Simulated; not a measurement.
# Br4PtAl2, r2SCAN: a self-consistent calculation at fixed positions

Program: an electronic-structure code (development build), plane waves with its own PAW datasets. The cell is a known structure type with other elements put in, at an estimated volume. It was generated, and needn't be a real material.

## Input

Lengths are in Å, energies in eV and positions fractional. Keys for the starting density, mixing and convergence are left out.

```yaml
crystal:
  lattice:
    - [0.0, 5.924424, 0.0]
    - [5.924424, 0.0, 0.0]
    - [2.962212, 2.962212, -5.494254]
  atoms:
    - { symbol: Br, position: [0.37, 0.38, 0.74] }
    - { symbol: Br, position: [0.62, 0.11, 0.26] }
    - { symbol: Br, position: [0.89, 0.88, 0.74] }
    - { symbol: Br, position: [0.12, 0.63, 0.26] }
    - { symbol: Pt, position: [0.5, 0.5, 0.0] }
    - { symbol: Al, position: [0.75, 0.25, 0.5] }
    - { symbol: Al, position: [0.0, 0.0, 0.0] }
kpoints:
  mp_grid: { grid: [4, 4, 4], shift: [0.0, 0.0, 0.0] }
magnetization:
  spin_polarized: false
scf:
  occupations: { method: fermi_dirac }
  lower_state_search: "off"
hamiltonian:
  pseudopotentials: { kind: paw }
  xc: r2scan
basis:
  ecutwfc: 500
```

## Result

- Free energy: -24788.9114 eV per cell, -3541.2731 eV per atom (its zero depends on the PAW datasets)
- Energy extrapolated to zero smearing: -24788.8589 eV per cell
- Valence electrons: 52
- k-points at the start of the run: 14
- Spin: not polarised

Electrons near each atom are the smooth valence density's integral over a sphere (radii in Å: Br 1.40, Pt 1.40, Al 1.40). The spheres may overlap, only waves up to 11 Å⁻¹ are summed, and the values aren't ionic charges.

| Atom | Electrons |
|---|---|
| Br 1 | 6.18 |
| Br 2 | 6.18 |
| Br 3 | 6.18 |
| Br 4 | 6.18 |
| Pt 5 | 16.98 |
| Al 6 | 1.97 |
| Al 7 | 1.97 |

Long-wave Fourier components of the smooth valence density, as its integral over the cell times exp(-iG·r), in electrons:

| h k l | d, Å | Re | Im |
|---|---|---|---|
| 0 0 1 | 5.494 | 14.0 | 0.00 |
| 0 1 0 | 5.215 | -13.1 | -1.10 |
| 0 1 1 | 5.215 | -13.1 | 1.10 |
| 1 0 0 | 5.215 | -13.1 | 1.10 |
| 1 0 1 | 5.215 | -13.1 | -1.10 |
| 1 1 1 | 4.189 | 13.8 | 0.00 |
| 1 -1 0 | 4.189 | 13.8 | 0.00 |
| 1 1 0 | 3.331 | 13.3 | 13.4 |
| 1 1 2 | 3.331 | 13.3 | -13.4 |
| 1 -1 1 | 3.331 | 13.3 | 13.4 |
| 1 -1 -1 | 3.331 | 13.3 | -13.4 |
| 0 1 2 | 3.115 | -11.1 | -0.69 |
| 0 1 -1 | 3.115 | -11.1 | 0.69 |
| 1 0 2 | 3.115 | -11.1 | 0.69 |

This state isn't known to be the ground state.
